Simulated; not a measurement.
# PdGeYb, PBE: a self-consistent calculation at fixed positions

Program: an electronic-structure code (development build), plane waves with its own PAW datasets. The cell is a known structure type with other elements put in, then strained and with its atoms displaced. It was generated, and needn't be a real material.

## Input

Lengths are in Å, energies in eV and positions fractional. Keys for the starting density, mixing and convergence are left out.

```yaml
crystal:
  lattice:
    - [0.004261, 3.068325, 3.060715]
    - [3.076378, -0.007352, 3.072327]
    - [3.082013, 3.085572, -0.012986]
  atoms:
    - { symbol: Pd, position: [0.051124, 0.986825, 0.996219] }
    - { symbol: Ge, position: [0.482385, 0.535577, 0.461203] }
    - { symbol: Yb, position: [0.249745, 0.259238, 0.275003] }
kpoints:
  mp_grid: { grid: [5, 5, 5], shift: [0.5, 0.5, 0.5] }
magnetization:
  spin_polarized: false
scf:
  occupations: { method: fermi_dirac }
  lower_state_search: "off"
hamiltonian:
  pseudopotentials: { kind: paw }
  xc: pbe
basis:
  ecutwfc: 420
```

## Result

- Free energy: -25062.0975 eV per cell, -8354.0325 eV per atom (its zero depends on the PAW datasets)
- Energy extrapolated to zero smearing: -25062.0357 eV per cell
- Valence electrons: 56
- k-points at the start of the run: 63
- Spin: not polarised

Electrons near each atom are the smooth valence density's integral over a sphere (radii in Å: Pd 1.40, Ge 1.40, Yb 1.40). The spheres may overlap, only waves up to 11 Å⁻¹ are summed, and the values aren't ionic charges.

| Atom | Electrons |
|---|---|
| Pd 1 | 17.44 |
| Ge 2 | 13.12 |
| Yb 3 | 22.58 |

Long-wave Fourier components of the smooth valence density, as its integral over the cell times exp(-iG·r), in electrons:

| h k l | d, Å | Re | Im |
|---|---|---|---|
| 0 0 1 | 3.567 | 0.02 | -20.0 |
| 0 1 0 | 3.558 | 1.72 | -14.5 |
| 1 1 1 | 3.547 | 6.14 | 13.3 |
| 1 0 0 | 3.540 | 1.94 | -23.2 |
| 1 0 1 | 3.080 | 4.06 | 2.50 |
| 0 1 1 | 3.077 | 5.29 | 5.05 |
| 1 1 0 | 3.073 | 4.60 | -2.97 |
| 0 1 -1 | 2.184 | 28.2 | -1.74 |
| 1 1 2 | 2.180 | 27.5 | -3.41 |
| 1 0 -1 | 2.175 | 28.3 | -1.82 |
| 1 2 1 | 2.174 | 28.3 | -5.25 |
| 1 -1 0 | 2.174 | 27.9 | 0.03 |
| 2 1 1 | 2.167 | 27.2 | -5.09 |
| 1 0 2 | 1.863 | 4.04 | 4.70 |

This state isn't known to be the ground state.
